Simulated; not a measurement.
# Ti2Cr4S8, r2SCAN: a self-consistent calculation at fixed positions

Program: an electronic-structure code (development build), plane waves with its own PAW datasets. The cell is a known structure type with other elements put in, at an estimated volume. It was generated, and needn't be a real material.

## Input

Lengths are in Å, energies in eV and positions fractional. Keys for the starting density, mixing and convergence are left out.

```yaml
crystal:
  lattice:
    - [0.0, 5.026693, 5.026693]
    - [5.026693, 0.0, 5.026693]
    - [5.026693, 5.026693, 0.0]
  atoms:
    - { symbol: Ti, position: [0.0, 0.0, 0.0] }
    - { symbol: Ti, position: [0.25, 0.25, 0.25] }
    - { symbol: Cr, position: [0.625, 0.625, 0.625] }
    - { symbol: Cr, position: [0.125, 0.625, 0.625] }
    - { symbol: Cr, position: [0.625, 0.625, 0.125] }
    - { symbol: Cr, position: [0.625, 0.125, 0.625] }
    - { symbol: S, position: [0.3894, 0.3894, 0.3894] }
    - { symbol: S, position: [0.4182, 0.8606, 0.8606] }
    - { symbol: S, position: [0.3894, 0.3894, 0.8318] }
    - { symbol: S, position: [0.8606, 0.4182, 0.8606] }
    - { symbol: S, position: [0.8318, 0.3894, 0.3894] }
    - { symbol: S, position: [0.8606, 0.8606, 0.8606] }
    - { symbol: S, position: [0.3894, 0.8318, 0.3894] }
    - { symbol: S, position: [0.8606, 0.8606, 0.4182] }
kpoints:
  mp_grid: { grid: [3, 3, 3], shift: [0.0, 0.0, 0.0] }
magnetization:
  spin_polarized: false
scf:
  occupations: { method: fermi_dirac, width: 0.0851 }
  lower_state_search: "off"
hamiltonian:
  pseudopotentials: { kind: paw }
  xc: r2scan
basis:
  ecutwfc: 500
```

## Result

- Free energy: -25793.8738 eV per cell, -1842.4196 eV per atom (its zero depends on the PAW datasets)
- Energy extrapolated to zero smearing: -25793.6198 eV per cell
- Valence electrons: 128
- k-points at the start of the run: 4
- Spin: not polarised

Electrons near each atom are the smooth valence density's integral over a sphere (radii in Å: Ti 1.40, Cr 1.40, S 1.32). The spheres may overlap, only waves up to 11 Å⁻¹ are summed, and the values aren't ionic charges.

| Atom | Electrons |
|---|---|
| Ti 1 | 10.78 |
| Ti 2 | 10.78 |
| Cr 3 | 13.56 |
| Cr 4 | 13.56 |
| Cr 5 | 13.56 |
| Cr 6 | 13.56 |
| S 7 | 5.53 |
| S 8 | 5.53 |
| S 9 | 5.53 |
| S 10 | 5.53 |
| S 11 | 5.53 |
| S 12 | 5.53 |
| S 13 | 5.53 |
| S 14 | 5.53 |

Long-wave Fourier components of the smooth valence density, as the integral over the cell of the density times exp(-iG·r), in electrons:

| h k l | d, Å | Re | Im |
|---|---|---|---|
| 0 1 0 | 5.804 | -11.0 | 11.0 |
| 1 0 0 | 5.804 | -11.0 | 11.0 |
| 0 0 1 | 5.804 | -11.0 | 11.0 |
| 1 1 1 | 5.804 | -11.0 | -11.0 |
| 1 -1 0 | 3.554 | 17.0 | 0.00 |
| 0 1 -1 | 3.554 | 17.0 | 0.00 |
| 1 0 -1 | 3.554 | 17.0 | 0.00 |
| 1 2 1 | 3.554 | 17.0 | 0.00 |
| 2 1 1 | 3.554 | 17.0 | 0.00 |
| 1 1 2 | 3.554 | 17.0 | 0.00 |
| 0 2 1 | 3.031 | 20.0 | 20.0 |
| 1 2 0 | 3.031 | 20.0 | 20.0 |
| 1 -1 1 | 3.031 | 20.0 | -20.0 |
| 1 -1 -1 | 3.031 | 20.0 | 20.0 |

This state isn't known to be the ground state. Spin polarisation was switched off, and a magnetic state may lie much lower.
